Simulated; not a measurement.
# Se8Be5Lu, revPBE: a self-consistent calculation at fixed positions

Program: an electronic-structure code (development build), plane waves with its own PAW datasets. The cell is a crystal's, with a point defect. It was generated, and needn't be a real material.

## Input

Lengths are in Å, energies in eV and positions fractional. Keys for the starting density, mixing and convergence are left out.

```yaml
crystal:
  lattice:
    - [0.010983, 3.404325, 0.034644]
    - [9.179279, -1.673593, -0.274684]
    - [2.467154, -0.076434, -8.561736]
  atoms:
    - { symbol: Se, position: [0.945896, 0.860859, 0.65801] }
    - { symbol: Se, position: [0.095108, 0.158944, 0.329621] }
    - { symbol: Be, position: [0.814587, 0.599427, 0.8199] }
    - { symbol: Be, position: [0.189141, 0.406554, 0.165121] }
    - { symbol: Se, position: [0.705288, 0.339935, 0.005589] }
    - { symbol: Se, position: [0.316457, 0.655478, 0.005196] }
    - { symbol: Be, position: [0.157853, 0.317508, 0.496201] }
    - { symbol: Be, position: [0.809949, 0.67376, 0.483694] }
    - { symbol: Se, position: [0.591519, 0.189312, 0.681752] }
    - { symbol: Se, position: [0.362139, 0.820989, 0.316528] }
    - { symbol: Se, position: [0.268763, 0.519396, 0.660612] }
    - { symbol: Se, position: [0.763194, 0.477895, 0.343315] }
    - { symbol: Be, position: [0.535163, 0.989011, 0.519528] }
    - { symbol: Lu, position: [0.016641, 0.975018, 0.999101] }
kpoints:
  mp_grid: { grid: [5, 2, 2], shift: [0.0, 0.5, 0.5] }
magnetization:
  spin_polarized: false
scf:
  occupations: { method: fermi_dirac, width: 0.0446 }
  lower_state_search: "off"
hamiltonian:
  pseudopotentials: { kind: paw }
  xc: revpbe
basis:
  ecutwfc: 420
```

## Result

- Free energy: -58998.8711 eV per cell, -4214.2051 eV per atom (its zero depends on the PAW datasets)
- Energy extrapolated to zero smearing: -58998.8449 eV per cell
- Valence electrons: 163
- k-points at the start of the run: 10
- Spin: not polarised

Electrons near each atom are the smooth valence density's integral over a sphere (radii in Å: Se 1.40, Be 1.31, Lu 1.40). The spheres may overlap, only waves up to 11 Å⁻¹ are summed, and the values aren't ionic charges.

| Atom | Electrons |
|---|---|
| Se 1 | 15.11 |
| Se 2 | 14.95 |
| Be 3 | 1.73 |
| Be 4 | 1.94 |
| Se 5 | 14.93 |
| Se 6 | 14.95 |
| Be 7 | 1.85 |
| Be 8 | 1.74 |
| Se 9 | 14.91 |
| Se 10 | 14.96 |
| Se 11 | 14.98 |
| Se 12 | 15.02 |
| Be 13 | 1.86 |
| Lu 14 | 22.54 |

Long-wave Fourier components of the smooth valence density, as its integral over the cell times exp(-iG·r), in electrons:

| h k l | d, Å | Re | Im |
|---|---|---|---|
| 0 1 0 | 8.754 | 4.02 | 1.80 |
| 0 0 1 | 8.488 | 5.79 | -1.30 |
| 0 1 1 | 7.303 | 6.45 | 4.28 |
| 0 1 -1 | 5.337 | 6.88 | 2.52 |
| 0 2 1 | 4.485 | 10.4 | 6.64 |
| 0 2 0 | 4.377 | 9.04 | 8.66 |
| 0 1 2 | 4.376 | 5.52 | 4.26 |
| 0 0 2 | 4.244 | 7.60 | -2.52 |
| 0 2 2 | 3.651 | 15.0 | 5.35 |
| 0 2 -1 | 3.483 | 3.18 | 1.27 |
| 0 1 -2 | 3.432 | 0.22 | 4.79 |
| 1 0 0 | 3.349 | 13.2 | -6.34 |
| 1 -1 0 | 3.334 | 1.13 | -8.03 |
| 1 -1 -1 | 3.188 | 3.30 | -4.11 |

This state isn't known to be the ground state.
